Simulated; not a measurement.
# Mn2O10Ge2, a composed functional: a self-consistent calculation at fixed positions

Program: an electronic-structure code (development build), plane waves with its own PAW datasets. The cell is a known structure type with other elements put in, at an estimated volume. It was generated, and needn't be a real material.

## Input

Lengths are in Å, energies in eV and positions fractional. Keys for the starting density, mixing and convergence are left out.

```yaml
crystal:
  lattice:
    - [6.34950376, 0.0, 0.0]
    - [0.0, 6.34950376, 0.0]
    - [0.0, 0.0, 4.07594588]
  atoms:
    - { symbol: Mn, position: [0.25, 0.25, 0.7818] }
    - { symbol: Mn, position: [0.75, 0.75, 0.2182] }
    - { symbol: O, position: [0.25, 0.25, 0.2058] }
    - { symbol: O, position: [0.75, 0.75, 0.7942] }
    - { symbol: Ge, position: [0.25, 0.75, 0.5] }
    - { symbol: Ge, position: [0.75, 0.25, 0.5] }
    - { symbol: O, position: [0.7694, 0.4443, 0.2866] }
    - { symbol: O, position: [0.0557, 0.7694, 0.2866] }
    - { symbol: O, position: [0.7306, 0.0557, 0.2866] }
    - { symbol: O, position: [0.4443, 0.7306, 0.2866] }
    - { symbol: O, position: [0.2306, 0.5557, 0.7134] }
    - { symbol: O, position: [0.9443, 0.2306, 0.7134] }
    - { symbol: O, position: [0.2694, 0.9443, 0.7134] }
    - { symbol: O, position: [0.5557, 0.2694, 0.7134] }
kpoints:
  mp_grid: { grid: [3, 3, 5], shift: [0.5, 0.5, 0.0] }
magnetization:
  spin_polarized: false
scf:
  occupations: { method: fermi_dirac, width: 0.0527 }
  lower_state_search: "off"
hamiltonian:
  pseudopotentials: { kind: paw }
  xc: { exchange: b88, correlation: none }
basis:
  ecutwfc: 420
```

## Result

- Free energy: -21862.0050 eV per cell, -1561.5718 eV per atom (its zero depends on the PAW datasets)
- Energy extrapolated to zero smearing: -21861.9483 eV per cell
- Valence electrons: 118
- k-points at the start of the run: 9
- Spin: not polarised

Electrons near each atom are the smooth valence density's integral over a sphere (radii in Å: Mn 1.40, O 0.95, Ge 1.40). The spheres may overlap, only waves up to 11 Å⁻¹ are summed, and the values aren't ionic charges.

| Atom | Electrons |
|---|---|
| Mn 1 | 15.30 |
| Mn 2 | 15.30 |
| O 3 | 5.48 |
| O 4 | 5.48 |
| Ge 5 | 19.00 |
| Ge 6 | 19.00 |
| O 7 | 5.92 |
| O 8 | 5.92 |
| O 9 | 5.92 |
| O 10 | 5.92 |
| O 11 | 5.92 |
| O 12 | 5.92 |
| O 13 | 5.92 |
| O 14 | 5.92 |

Long-wave Fourier components of the smooth valence density, as its integral over the cell times exp(-iG·r), in electrons:

| h k l | d, Å | Re | Im |
|---|---|---|---|
| 1 1 0 | 4.490 | 2.38 | 0.00 |
| 1 -1 0 | 4.490 | -2.38 | 0.00 |
| 0 0 1 | 4.076 | -23.6 | 0.00 |
| 0 1 1 | 3.430 | 24.5 | 0.00 |
| 0 1 -1 | 3.430 | -24.5 | 0.00 |
| 1 0 1 | 3.430 | 24.5 | 0.00 |
| 1 0 -1 | 3.430 | -24.5 | 0.00 |
| 0 2 0 | 3.175 | -52.9 | 0.00 |
| 2 0 0 | 3.175 | -52.9 | 0.00 |
| 1 1 1 | 3.018 | -28.3 | 0.00 |
| 1 1 -1 | 3.018 | -28.3 | 0.00 |
| 1 -1 1 | 3.018 | 28.3 | 0.00 |
| 1 -1 -1 | 3.018 | 28.3 | 0.00 |
| 0 2 1 | 2.505 | 12.1 | 0.00 |

This state isn't known to be the ground state.
